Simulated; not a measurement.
# O4C4H2Li2, PBE: a self-consistent calculation at fixed positions

Program: an electronic-structure code (development build), plane waves with its own PAW datasets. The cell is strained, with displaced atoms. It was generated, and needn't be a real material.

## Input

Lengths are in Å, energies in eV and positions fractional. Keys for the starting density, mixing and convergence are left out.

```yaml
crystal:
  lattice:
    - [3.306402, -0.065935, -0.078375]
    - [0.862689, 4.868274, 0.005465]
    - [0.233003, 1.707259, 7.195508]
  atoms:
    - { symbol: O, position: [0.947383, 0.81297, 0.724867] }
    - { symbol: O, position: [0.102096, 0.185705, 0.2869] }
    - { symbol: O, position: [0.601652, 0.273702, 0.629521] }
    - { symbol: O, position: [0.398068, 0.73702, 0.357161] }
    - { symbol: C, position: [0.778928, 0.051045, 0.74475] }
    - { symbol: C, position: [0.189616, 0.935005, 0.258841] }
    - { symbol: C, position: [0.922023, 0.116433, 0.948448] }
    - { symbol: C, position: [0.074859, 0.884281, 0.076075] }
    - { symbol: H, position: [0.846776, 0.31847, 0.946057] }
    - { symbol: H, position: [0.146473, 0.715363, 0.048103] }
    - { symbol: Li, position: [0.446587, 0.6862, 0.610047] }
    - { symbol: Li, position: [0.542842, 0.336497, 0.37201] }
kpoints:
  mp_grid: { grid: [6, 4, 3], shift: [0.0, 0.5, 0.5] }
magnetization:
  spin_polarized: false
scf:
  occupations: { method: fermi_dirac }
  lower_state_search: "off"
hamiltonian:
  pseudopotentials: { kind: paw }
  xc: pbe
basis:
  ecutwfc: 420
```

## Result

- Free energy: -3715.1311 eV per cell, -309.5943 eV per atom (its zero depends on the PAW datasets)
- Energy extrapolated to zero smearing: -3715.1311 eV per cell
- Valence electrons: 48
- k-points at the start of the run: 36
- Spin: not polarised

Electrons near each atom are the smooth valence density's integral over a sphere (radii in Å: O 0.95, C 1.06, H 0.66, Li 1.40). The spheres may overlap, only waves up to 11 Å⁻¹ are summed, and the values aren't ionic charges.

| Atom | Electrons |
|---|---|
| O 1 | 5.97 |
| O 2 | 5.95 |
| O 3 | 5.94 |
| O 4 | 6.12 |
| C 5 | 5.31 |
| C 6 | 5.83 |
| C 7 | 4.53 |
| C 8 | 4.88 |
| H 9 | 1.01 |
| H 10 | 1.15 |
| Li 11 | 3.61 |
| Li 12 | 3.75 |

Long-wave Fourier components of the smooth valence density, as its integral over the cell times exp(-iG·r), in electrons:

| h k l | d, Å | Re | Im |
|---|---|---|---|
| 0 0 1 | 7.190 | -5.53 | -0.96 |
| 0 1 0 | 4.747 | 10.7 | 0.43 |
| 0 1 1 | 4.477 | 4.91 | 0.05 |
| 0 0 2 | 3.595 | -10.1 | 0.16 |
| 0 1 -1 | 3.591 | 5.00 | 0.60 |
| 1 0 0 | 3.266 | 3.63 | -1.29 |
| 0 1 2 | 3.260 | -4.58 | -1.17 |
| 1 0 -1 | 3.012 | 23.1 | 0.14 |
| 1 0 1 | 2.937 | -2.01 | 0.88 |
| 1 1 0 | 2.915 | 15.5 | 0.14 |
| 1 1 1 | 2.816 | -14.6 | 0.71 |
| 1 1 -1 | 2.599 | 11.6 | 0.08 |
| 0 1 -2 | 2.587 | -4.62 | -0.81 |
| 1 -1 0 | 2.511 | 2.68 | -1.22 |

This state isn't known to be the ground state.
